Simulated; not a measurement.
# K2HgO2, CAM-B3LYP: a self-consistent calculation at fixed positions

Program: an electronic-structure code (development build), plane waves with its own PAW datasets. The cell is strained, with displaced atoms. It was generated, and needn't be a real material.

## Input

Lengths are in Å, energies in eV and positions fractional. Keys for the starting density, mixing and convergence are left out.

```yaml
crystal:
  lattice:
    - [0.032744, 3.992314, 0.031575]
    - [3.981457, 0.032744, 0.002274]
    - [2.003083, 1.956741, -6.994308]
  atoms:
    - { symbol: K, position: [0.323049, 0.317102, 0.324563] }
    - { symbol: K, position: [0.652619, 0.663502, 0.658177] }
    - { symbol: Hg, position: [0.964485, 0.979663, 0.005567] }
    - { symbol: O, position: [0.147533, 0.131322, 0.728908] }
    - { symbol: O, position: [0.855855, 0.868834, 0.293615] }
kpoints:
  mp_grid: { grid: [3, 3, 2], shift: [0, 0, 0] }
magnetization:
  spin_polarized: false
scf:
  occupations: { method: fermi_dirac }
hamiltonian:
  pseudopotentials: { kind: paw }
  xc: cam_b3lyp
basis:
  ecutwfc: 420
```

## Result

The hybrid ran on the mesh above. Its free energy and density were then corrected to a 5×5×3 mesh, by adding the change that a BLYP run showed between the two meshes.

- Free energy: -18073.0011 eV per cell, -3614.6002 eV per atom (its zero depends on the PAW datasets)
- Valence electrons: 50
- k-points at the start of the run: 10
- Spin: not polarised

Electrons near each atom are the smooth valence density's integral over a sphere (radii in Å: K 1.40, Hg 1.40, O 0.95). The spheres may overlap, only waves up to 11 Å⁻¹ are summed, and the values aren't ionic charges.

| Atom | Electrons |
|---|---|
| K 1 | 7.85 |
| K 2 | 7.86 |
| Hg 3 | 18.83 |
| O 4 | 5.62 |
| O 5 | 5.60 |

Long-wave Fourier components of the smooth valence density, as the integral over the cell of the density times exp(-iG·r), in electrons:

| h k l | d, Å | Re | Im |
|---|---|---|---|
| 0 0 1 | 7.011 | 7.78 | -0.88 |
| 1 0 0 | 3.855 | 14.6 | 2.75 |
| 0 1 0 | 3.831 | 16.0 | 1.55 |
| 0 1 1 | 3.829 | 14.2 | 0.17 |
| 1 0 1 | 3.823 | 15.3 | 1.41 |
| 0 0 2 | 3.505 | -1.20 | -0.28 |
| 1 0 -1 | 3.059 | 14.2 | 2.98 |
| 0 1 -1 | 3.032 | 14.8 | 1.56 |
| 0 1 2 | 3.029 | 14.3 | 3.63 |
| 1 0 2 | 3.012 | 14.4 | 4.98 |
| 1 1 1 | 2.842 | 29.4 | 4.81 |
| 1 -1 0 | 2.796 | 29.6 | 1.18 |
| 1 1 0 | 2.645 | 4.33 | 3.19 |
| 1 1 2 | 2.623 | 4.57 | 2.31 |

This state isn't known to be the ground state.
